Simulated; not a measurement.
# CoCl2, PBE0: a self-consistent calculation at fixed positions

Program: an electronic-structure code (development build), plane waves with its own PAW datasets. The cell is strained, with displaced atoms. It was generated, and needn't be a real material.

## Input

Lengths are in Å, energies in eV and positions fractional. Keys for the starting density, mixing and convergence are left out.

```yaml
crystal:
  lattice:
    - [1.701827, 3.093567, 0.031354]
    - [-1.828135, 3.166492, 0.060384]
    - [-1.833623, 1.166632, 5.908628]
  atoms:
    - { symbol: Co, position: [0.021694, 0.972267, 0.008641], spin: 3.0 }
    - { symbol: Cl, position: [0.245423, 0.485433, 0.74562] }
    - { symbol: Cl, position: [0.761818, 0.491035, 0.252] }
kpoints:
  mp_grid: { grid: [4, 4, 2], shift: [0, 0, 0] }
magnetization:
  spin_polarized: true
scf:
  occupations: { method: gaussian, width: 0.0181 }
hamiltonian:
  pseudopotentials: { kind: paw }
  xc: pbe0
basis:
  ecutwfc: 420
```

## Result

The hybrid ran on the mesh above. Its free energy and density were then corrected to a 6×6×3 mesh, by adding the change that a PBE run showed between the two meshes.

- Free energy: -7288.4746 eV per cell, -2429.4915 eV per atom (its zero depends on the PAW datasets)
- Valence electrons: 31
- k-points at the start of the run: 20
- Spin: collinear
- Total spin moment of the cell: about 3.0 μB

Electrons near each atom are the smooth valence density's integral over a sphere (radii in Å: Co 1.39, Cl 1.28). The spheres may overlap, only waves up to 11 Å⁻¹ are summed, and the values aren't ionic charges. The spin moments are the program's own, from other spheres that don't overlap.

| Atom | Electrons | Spin moment, μB |
|---|---|---|
| Co 1 | 15.84 | 2.71 |
| Cl 2 | 6.22 | 0.10 |
| Cl 3 | 6.25 | 0.10 |

Long-wave Fourier components of the smooth valence density, as its integral over the cell times exp(-iG·r), in electrons:

| h k l | d, Å | Re | Im |
|---|---|---|---|
| 0 0 1 | 5.876 | 15.0 | -0.80 |
| 0 1 1 | 3.094 | 12.7 | 1.52 |
| 1 1 0 | 3.064 | 11.9 | 0.45 |
| 1 0 0 | 2.978 | 12.5 | -1.68 |
| 1 1 1 | 2.974 | 5.42 | -0.61 |
| 0 0 2 | 2.938 | 5.43 | -1.45 |
| 0 1 0 | 2.921 | 5.31 | 1.63 |
| 1 0 -1 | 2.857 | 5.54 | -0.80 |
| 0 1 2 | 2.585 | 16.9 | 1.23 |
| 1 1 -1 | 2.516 | 16.4 | 1.27 |
| 1 0 1 | 2.493 | 16.1 | -2.21 |
| 1 1 2 | 2.374 | 11.3 | -0.75 |
| 0 1 -1 | 2.308 | 10.3 | 2.43 |
| 1 0 -2 | 2.293 | 10.5 | -0.30 |

This state isn't known to be the ground state.
